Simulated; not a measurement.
# Y3Ag3Mg3, a composed functional: a self-consistent calculation at fixed positions

Program: an electronic-structure code (development build), plane waves with its own PAW datasets. The cell matches entry 1509459 of the Crystallography Open Database, at 1.039 times its volume per atom.

## Input

Lengths are in Å, energies in eV and positions fractional. Keys for the starting density, mixing and convergence are left out.

```yaml
crystal:
  lattice:
    - [3.879233, 6.719029, 0.0]
    - [-3.879233, 6.719029, 0.0]
    - [0.0, 0.0, 4.190646]
  atoms:
    - { symbol: "Y", position: [0.595, 0.405, 0.5] }
    - { symbol: "Y", position: [0.405, 0.0, 0.5] }
    - { symbol: "Y", position: [0.0, 0.595, 0.5] }
    - { symbol: Ag, position: [0.3333, 0.3334, 0.0] }
    - { symbol: Ag, position: [0.6667, 0.6666, 0.0] }
    - { symbol: Ag, position: [0.0, 0.0, 0.5] }
    - { symbol: Mg, position: [0.25, 0.75, 0.0] }
    - { symbol: Mg, position: [0.75, 0.0, 0.0] }
    - { symbol: Mg, position: [0.0, 0.25, 0.0] }
kpoints:
  mp_grid: { grid: [2, 2, 3], shift: [0, 0, 0] }
magnetization:
  spin_polarized: false
scf:
  occupations: { method: fermi_dirac }
hamiltonian:
  pseudopotentials: { kind: paw }
  xc:
    exchange: pbe
    correlation: pbe
    exx: { coeff: 0.431, omega: 0.132 }
basis:
  ecutwfc: 420
```

## Result

The hybrid ran on the mesh above. Its free energy and density were then corrected to a 3×3×4 mesh, by adding the change that a PBE run showed between the two meshes.

- Free energy: -40122.4554 eV per cell, -4458.0506 eV per atom (its zero depends on the PAW datasets)
- Valence electrons: 120
- k-points at the start of the run: 6
- Spin: not polarised

Electrons near each atom are the smooth valence density's integral over a sphere (radii in Å: Y 1.40, Ag 1.40, Mg 1.40). The spheres may overlap, only waves up to 11 Å⁻¹ are summed, and the values aren't ionic charges.

| Atom | Electrons |
|---|---|
| Y 1 | 8.64 |
| Y 2 | 8.64 |
| Y 3 | 8.64 |
| Ag 4 | 18.18 |
| Ag 5 | 18.18 |
| Ag 6 | 18.20 |
| Mg 7 | 8.95 |
| Mg 8 | 8.96 |
| Mg 9 | 8.95 |

Long-wave Fourier components of the smooth valence density, as its integral over the cell times exp(-iG·r), in electrons:

| h k l | d, Å | Re | Im |
|---|---|---|---|
| 1 0 0 | 6.719 | 3.15 | 0.00 |
| 1 1 0 | 6.719 | 3.15 | 0.00 |
| 0 1 0 | 6.719 | 3.13 | 0.00 |
| 0 0 1 | 4.191 | 18.5 | 0.00 |
| 2 1 0 | 3.879 | 27.9 | -2.21 |
| 1 2 0 | 3.879 | 27.9 | 2.21 |
| 1 -1 0 | 3.879 | 27.9 | 2.21 |
| 1 0 1 | 3.556 | -16.6 | 0.00 |
| 1 0 -1 | 3.556 | -16.6 | 0.00 |
| 1 1 1 | 3.556 | -16.6 | 0.00 |
| 1 1 -1 | 3.556 | -16.6 | 0.00 |
| 0 1 1 | 3.556 | -16.6 | 0.00 |
| 0 1 -1 | 3.556 | -16.6 | 0.00 |
| 2 0 0 | 3.360 | 2.45 | 0.00 |

This state isn't known to be the ground state.
